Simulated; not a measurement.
# Eu2O2Cl2, r2SCAN +U with spin-orbit coupling: a self-consistent calculation at fixed positions

Program: an electronic-structure code (development build), plane waves with its own PAW datasets. The cell is a known structure type with other elements put in, at an estimated volume. It was generated, and needn't be a real material.

## Input

Lengths are in Å, energies in eV and positions fractional. Keys for the starting density, mixing and convergence are left out.

```yaml
crystal:
  lattice:
    - [3.834115, 0.0, 0.0]
    - [0.0, 3.834115, 0.0]
    - [0.0, 0.0, 7.831404]
  atoms:
    - { symbol: Eu, position: [0.0, 0.5, 0.145] }
    - { symbol: Eu, position: [0.5, 0.0, 0.855] }
    - { symbol: O, position: [0.0, 0.0, 0.0] }
    - { symbol: O, position: [0.5, 0.5, 0.0] }
    - { symbol: Cl, position: [0.0, 0.5, 0.66] }
    - { symbol: Cl, position: [0.5, 0.0, 0.34] }
kpoints:
  mp_grid: { grid: [5, 5, 3], shift: [0.5, 0.5, 0.5] }
magnetization:
  noncollinear: true
  spin_orbit: true
scf:
  occupations: { method: fermi_dirac }
hamiltonian:
  pseudopotentials: { kind: paw_fr }
  xc: r2scan
  hubbard:
    projectors: all-electron-ortho-atomic
    sites: [{ species: Eu, l: f, u: 7.12, j: 0.72 }]
basis:
  ecutwfc: 500
```

## Result

- Free energy: -20830.0052 eV per cell, -3471.6675 eV per atom (its zero depends on the PAW datasets)
- Energy extrapolated to zero smearing: -20830.0052 eV per cell
- Valence electrons: 60
- k-points at the start of the run: 12
- Spin: spinor wavefunctions, with every site's spin moment under 0.01 μB

Electrons near each atom are the smooth valence density's integral over a sphere (radii in Å: Eu 1.40, O 0.95, Cl 1.28). The spheres may overlap, only waves up to 11 Å⁻¹ are summed, and the values aren't ionic charges.

| Atom | Electrons |
|---|---|
| Eu 1 | 14.76 |
| Eu 2 | 14.76 |
| O 3 | 5.85 |
| O 4 | 5.85 |
| Cl 5 | 6.24 |
| Cl 6 | 6.24 |

Eigenvalues of the Hubbard occupation matrices (spin and orbital together):

- Eu 1 4f: 0.01 0.01 0.01 0.01 0.01 0.01 0.01 0.01 1.00 1.00 1.00 1.00 1.00 1.00
- Eu 2 4f: 0.01 0.01 0.01 0.01 0.01 0.01 0.01 0.01 1.00 1.00 1.00 1.00 1.00 1.00

Long-wave Fourier components of the smooth valence density, as its integral over the cell times exp(-iG·r), in electrons:

| h k l | d, Å | Re | Im |
|---|---|---|---|
| 0 0 1 | 7.831 | 23.4 | 0.00 |
| 0 0 2 | 3.916 | 0.75 | 0.00 |
| 0 1 1 | 3.444 | 0.00 | 9.61 |
| 0 1 -1 | 3.444 | 0.00 | -9.61 |
| 1 0 1 | 3.444 | 0.00 | -9.61 |
| 1 0 -1 | 3.444 | 0.00 | 9.61 |
| 0 1 2 | 2.740 | 0.00 | 22.5 |
| 0 1 -2 | 2.740 | 0.00 | -22.5 |
| 1 0 2 | 2.740 | 0.00 | -22.5 |
| 1 0 -2 | 2.740 | 0.00 | 22.5 |
| 1 1 0 | 2.711 | -14.7 | 0.00 |
| 1 -1 0 | 2.711 | -14.7 | 0.00 |
| 0 0 3 | 2.611 | -1.59 | 0.00 |
| 1 1 1 | 2.562 | 1.05 | 0.00 |

A later search on this cell and these settings reached a lower state, so the state above isn't the ground state.
